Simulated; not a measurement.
# HfCo, PBE: a self-consistent calculation at fixed positions

Program: an electronic-structure code (development build), plane waves with its own PAW datasets. The cell is a known structure type with other elements put in, at an estimated volume. It was generated, and needn't be a real material.

## Input

Lengths are in Å, energies in eV and positions fractional. Keys for the starting density, mixing and convergence are left out.

```yaml
crystal:
  lattice:
    - [3.375042, 0.0, 0.0]
    - [0.0, 3.375042, 0.0]
    - [0.0, 0.0, 3.375042]
  atoms:
    - { symbol: Hf, position: [0.5, 0.5, 0.5] }
    - { symbol: Co, position: [0.0, 0.0, 0.0] }
kpoints:
  mp_grid: { grid: [5, 5, 5], shift: [0.5, 0.5, 0.5] }
magnetization:
  spin_polarized: false
scf:
  occupations: { method: fermi_dirac }
  lower_state_search: "off"
hamiltonian:
  pseudopotentials: { kind: paw }
  xc: pbe
basis:
  ecutwfc: 420
```

## Result

- Free energy: -20847.7275 eV per cell, -10423.8637 eV per atom (its zero depends on the PAW datasets)
- Energy extrapolated to zero smearing: -20847.6947 eV per cell
- Valence electrons: 43
- k-points at the start of the run: 10
- Spin: not polarised

Electrons near each atom are the smooth valence density's integral over a sphere (radii in Å: Hf 1.40, Co 1.39). The spheres may overlap, only waves up to 11 Å⁻¹ are summed, and the values aren't ionic charges.

| Atom | Electrons |
|---|---|
| Hf 1 | 23.76 |
| Co 2 | 16.43 |

Long-wave Fourier components of the smooth valence density, as its integral over the cell times exp(-iG·r), in electrons:

| h k l | d, Å | Re | Im |
|---|---|---|---|
| 0 0 1 | 3.375 | -5.24 | 0.00 |
| 0 1 0 | 3.375 | -5.24 | 0.00 |
| 1 0 0 | 3.375 | -5.24 | 0.00 |
| 0 1 1 | 2.386 | 25.4 | 0.00 |
| 0 1 -1 | 2.386 | 25.4 | 0.00 |
| 1 0 1 | 2.386 | 25.4 | 0.00 |
| 1 0 -1 | 2.386 | 25.4 | 0.00 |
| 1 1 0 | 2.386 | 25.4 | 0.00 |
| 1 -1 0 | 2.386 | 25.4 | 0.00 |
| 1 1 1 | 1.949 | -2.53 | 0.00 |
| 1 1 -1 | 1.949 | -2.53 | 0.00 |
| 1 -1 1 | 1.949 | -2.53 | 0.00 |
| 1 -1 -1 | 1.949 | -2.53 | 0.00 |
| 0 0 2 | 1.688 | 17.8 | 0.00 |

This state isn't known to be the ground state.
